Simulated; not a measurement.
# Cs2I6, HSE06: a self-consistent calculation at fixed positions

Program: an electronic-structure code (development build), plane waves with its own PAW datasets. The cell is a crystal's, with a point defect. It was generated, and needn't be a real material.

## Input

Lengths are in Å, energies in eV and positions fractional. Keys for the starting density, mixing and convergence are left out.

```yaml
crystal:
  lattice:
    - [-4.517786, 4.342205, 4.731142]
    - [4.465809, -4.25026, 4.591161]
    - [4.491435, 4.22391, -4.641715]
  atoms:
    - { symbol: Cs, position: [0.765241, 0.251837, 0.499828] }
    - { symbol: Cs, position: [0.245614, 0.753571, 0.49961] }
    - { symbol: I, position: [0.79735, 0.799401, 0.594821] }
    - { symbol: I, position: [0.804114, 0.214078, 0.010053] }
    - { symbol: I, position: [0.210292, 0.200038, 0.410134] }
    - { symbol: I, position: [0.204034, 0.786907, 0.988354] }
    - { symbol: I, position: [0.640483, 0.651688, 0.001962] }
    - { symbol: I, position: [0.349857, 0.358219, 0.002687] }
kpoints:
  mp_grid: { grid: [2, 2, 2], shift: [0, 0, 0] }
magnetization:
  spin_polarized: false
scf:
  occupations: { method: fermi_dirac }
hamiltonian:
  pseudopotentials: { kind: paw }
  xc: hse06
basis:
  ecutwfc: 420
```

## Result

The hybrid ran on the mesh above. Its free energy and density were then corrected to a 3×3×3 mesh, by adding the change that a PBE run showed between the two meshes.

- Free energy: -56461.1304 eV per cell, -7057.6413 eV per atom (its zero depends on the PAW datasets)
- Valence electrons: 120
- k-points at the start of the run: 8
- Spin: not polarised

Electrons near each atom are the smooth valence density's integral over a sphere (radii in Å: Cs 1.40, I 1.40). The spheres may overlap, only waves up to 11 Å⁻¹ are summed, and the values aren't ionic charges.

| Atom | Electrons |
|---|---|
| Cs 1 | 6.69 |
| Cs 2 | 6.69 |
| I 3 | 15.03 |
| I 4 | 15.03 |
| I 5 | 15.03 |
| I 6 | 15.02 |
| I 7 | 14.98 |
| I 8 | 14.98 |

Long-wave Fourier components of the smooth valence density, as its integral over the cell times exp(-iG·r), in electrons:

| h k l | d, Å | Re | Im |
|---|---|---|---|
| 1 0 -1 | 6.494 | -2.63 | -1.07 |
| 0 1 0 | 6.423 | -1.92 | 0.53 |
| 1 0 0 | 6.371 | 0.03 | -1.01 |
| 0 1 -1 | 6.244 | -1.27 | 0.36 |
| 1 -1 0 | 6.208 | 20.3 | 1.84 |
| 0 0 1 | 6.172 | 20.9 | 0.08 |
| 1 1 -1 | 4.660 | 35.7 | -0.60 |
| 1 -1 -1 | 4.478 | -8.60 | 2.66 |
| 1 -1 1 | 4.282 | -8.06 | 2.33 |
| 2 0 -1 | 3.768 | 6.17 | -0.69 |
| 1 1 0 | 3.732 | 6.17 | -0.67 |
| 1 1 -2 | 3.707 | 5.90 | -1.73 |
| 0 2 -1 | 3.688 | 5.14 | 0.68 |
| 2 -1 -1 | 3.685 | -22.1 | -0.97 |

This state isn't known to be the ground state.
